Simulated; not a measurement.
# Ir, PBE: a self-consistent calculation at fixed positions

Program: an electronic-structure code (development build), plane waves with its own PAW datasets. The cell is a known structure type with other elements put in, then strained and with its atoms displaced. It was generated, and needn't be a real material.

## Input

Lengths are in Å, energies in eV and positions fractional. Keys for the starting density, mixing and convergence are left out.

```yaml
crystal:
  lattice:
    - [-0.016011, 1.971093, 1.98796]
    - [2.007989, -0.002478, 1.974428]
    - [1.989678, 1.93925, 0.015833]
  atoms:
    - { symbol: Ir, position: [0.122009, 0.82077, 0.013385] }
kpoints:
  mp_grid: { grid: [8, 8, 8], shift: [0.5, 0.5, 0.0] }
magnetization:
  spin_polarized: false
scf:
  occupations: { method: fermi_dirac, width: 0.0342 }
  lower_state_search: "off"
hamiltonian:
  pseudopotentials: { kind: paw }
  xc: pbe
basis:
  ecutwfc: 420
```

## Result

- Free energy: -11935.2514 eV per cell, -11935.2514 eV per atom (its zero depends on the PAW datasets)
- Energy extrapolated to zero smearing: -11935.2493 eV per cell
- Valence electrons: 17
- k-points at the start of the run: 256
- Spin: not polarised

Electrons near each atom are the smooth valence density's integral over a sphere (radii in Å: Ir 1.40). The spheres may overlap, only waves up to 11 Å⁻¹ are summed, and the values aren't ionic charges.

| Atom | Electrons |
|---|---|
| Ir 1 | 15.95 |

Long-wave Fourier components of the smooth valence density, as its integral over the cell times exp(-iG·r), in electrons:

| h k l | d, Å | Re | Im |
|---|---|---|---|
| 1 0 0 | 2.308 | 5.15 | -4.96 |
| 0 1 0 | 2.287 | 3.03 | 6.36 |
| 1 1 1 | 2.284 | 6.77 | 1.91 |
| 0 0 1 | 2.259 | 6.89 | -0.58 |
| 0 1 1 | 2.007 | 2.88 | 4.93 |
| 1 1 0 | 1.973 | 5.16 | 1.94 |
| 1 0 1 | 1.956 | 3.59 | -4.09 |
| 1 -1 0 | 1.413 | -0.76 | -2.28 |
| 1 2 1 | 1.408 | 0.40 | 2.35 |
| 1 0 -1 | 1.406 | 1.84 | -1.50 |
| 2 1 1 | 1.400 | 2.06 | -1.10 |
| 1 1 2 | 1.389 | 2.22 | 0.43 |
| 0 1 -1 | 1.379 | 0.78 | 2.08 |
| 1 -1 -1 | 1.212 | -0.31 | -1.27 |

This state isn't known to be the ground state.
